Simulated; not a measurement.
# MgCl2, PBE: a self-consistent calculation at fixed positions

Program: an electronic-structure code (development build), plane waves with its own PAW datasets. The cell is a known structure type with other elements put in, then strained and with its atoms displaced. It was generated, and needn't be a real material.

## Input

Lengths are in Å, energies in eV and positions fractional. Keys for the starting density, mixing and convergence are left out.

```yaml
crystal:
  lattice:
    - [3.572945, 0.016385, -0.027167]
    - [-1.772283, 3.219212, 0.005584]
    - [-0.044637, -0.015177, 5.842003]
  atoms:
    - { symbol: Mg, position: [0.048246, 0.990324, 0.046677] }
    - { symbol: Cl, position: [0.342614, 0.657189, 0.245224] }
    - { symbol: Cl, position: [0.659337, 0.353547, 0.756501] }
kpoints:
  mp_grid: { grid: [6, 6, 3], shift: [0.5, 0.5, 0.0] }
magnetization:
  spin_polarized: false
scf:
  occupations: { method: fermi_dirac }
  lower_state_search: "off"
hamiltonian:
  pseudopotentials: { kind: paw }
  xc: pbe
basis:
  ecutwfc: 420
```

## Result

- Free energy: -4088.0046 eV per cell, -1362.6682 eV per atom (its zero depends on the PAW datasets)
- Energy extrapolated to zero smearing: -4088.0046 eV per cell
- Valence electrons: 24
- k-points at the start of the run: 54
- Spin: not polarised

Electrons near each atom are the smooth valence density's integral over a sphere (radii in Å: Mg 1.40, Cl 1.28). The spheres may overlap, only waves up to 11 Å⁻¹ are summed, and the values aren't ionic charges.

| Atom | Electrons |
|---|---|
| Mg 1 | 9.04 |
| Cl 2 | 6.32 |
| Cl 3 | 6.22 |

Long-wave Fourier components of the smooth valence density, as its integral over the cell times exp(-iG·r), in electrons:

| h k l | d, Å | Re | Im |
|---|---|---|---|
| 0 0 1 | 5.841 | 8.75 | -2.39 |
| 0 1 0 | 3.227 | 2.72 | 0.61 |
| 1 0 0 | 3.138 | 2.74 | -2.15 |
| 1 -1 0 | 3.114 | 3.91 | -2.63 |
| 0 0 2 | 2.921 | -0.92 | -3.83 |
| 0 1 -1 | 2.831 | 0.96 | 2.55 |
| 0 1 1 | 2.819 | 11.7 | -1.77 |
| 1 0 -1 | 2.782 | 11.9 | -0.08 |
| 1 -1 -1 | 2.760 | 0.92 | -0.72 |
| 1 0 1 | 2.746 | 0.28 | -3.78 |
| 1 -1 1 | 2.736 | 10.9 | -4.01 |
| 0 1 -2 | 2.171 | 6.57 | 3.59 |
| 0 1 2 | 2.160 | 7.58 | -3.20 |
| 1 0 -2 | 2.155 | 8.03 | 1.76 |

This state isn't known to be the ground state.
